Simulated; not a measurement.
# Mn2Ta2As2, a composed functional: a self-consistent calculation at fixed positions

Program: an electronic-structure code (development build), plane waves with its own PAW datasets. The cell is a known structure type with other elements put in, at an estimated volume. It was generated, and needn't be a real material.

## Input

Lengths are in Å, energies in eV and positions fractional. Keys for the starting density, mixing and convergence are left out.

```yaml
crystal:
  lattice:
    - [3.81377, 0.0, 0.0]
    - [0.0, 3.81377, 0.0]
    - [0.0, 0.0, 6.642846]
  atoms:
    - { symbol: Mn, position: [0.0, 0.5, 0.351] }
    - { symbol: Mn, position: [0.5, 0.0, 0.649] }
    - { symbol: Ta, position: [0.0, 0.0, 0.0] }
    - { symbol: Ta, position: [0.5, 0.5, 0.0] }
    - { symbol: As, position: [0.0, 0.5, 0.727] }
    - { symbol: As, position: [0.5, 0.0, 0.273] }
kpoints:
  mp_grid: { grid: [5, 5, 3], shift: [0.0, 0.0, 0.5] }
magnetization:
  spin_polarized: false
scf:
  occupations: { method: fermi_dirac }
  lower_state_search: "off"
hamiltonian:
  pseudopotentials: { kind: paw }
  xc: { exchange: r2scan, correlation: pbe }
basis:
  ecutwfc: 500
```

## Result

- Free energy: -37417.5262 eV per cell, -6236.2544 eV per atom (its zero depends on the PAW datasets)
- Energy extrapolated to zero smearing: -37417.4291 eV per cell
- Valence electrons: 86
- k-points at the start of the run: 12
- Spin: not polarised

Electrons near each atom are the smooth valence density's integral over a sphere (radii in Å: Mn 1.40, Ta 1.40, As 1.40). The spheres may overlap, only waves up to 11 Å⁻¹ are summed, and the values aren't ionic charges.

| Atom | Electrons |
|---|---|
| Mn 1 | 14.31 |
| Mn 2 | 14.31 |
| Ta 3 | 11.60 |
| Ta 4 | 11.60 |
| As 5 | 14.51 |
| As 6 | 14.51 |

Long-wave Fourier components of the smooth valence density, as its integral over the cell times exp(-iG·r), in electrons:

| h k l | d, Å | Re | Im |
|---|---|---|---|
| 0 0 1 | 6.643 | 2.04 | 0.00 |
| 0 0 2 | 3.321 | -12.3 | 0.00 |
| 0 1 1 | 3.307 | 0.00 | -3.33 |
| 0 1 -1 | 3.307 | 0.00 | 3.33 |
| 1 0 1 | 3.307 | 0.00 | 3.33 |
| 1 0 -1 | 3.307 | 0.00 | -3.33 |
| 1 1 0 | 2.697 | -26.6 | 0.00 |
| 1 -1 0 | 2.697 | -26.6 | 0.00 |
| 0 1 2 | 2.505 | 0.00 | -12.4 |
| 0 1 -2 | 2.505 | 0.00 | 12.4 |
| 1 0 2 | 2.505 | 0.00 | 12.4 |
| 1 0 -2 | 2.505 | 0.00 | -12.4 |
| 1 1 1 | 2.499 | 23.6 | 0.00 |
| 1 1 -1 | 2.499 | 23.6 | 0.00 |

This state isn't known to be the ground state.
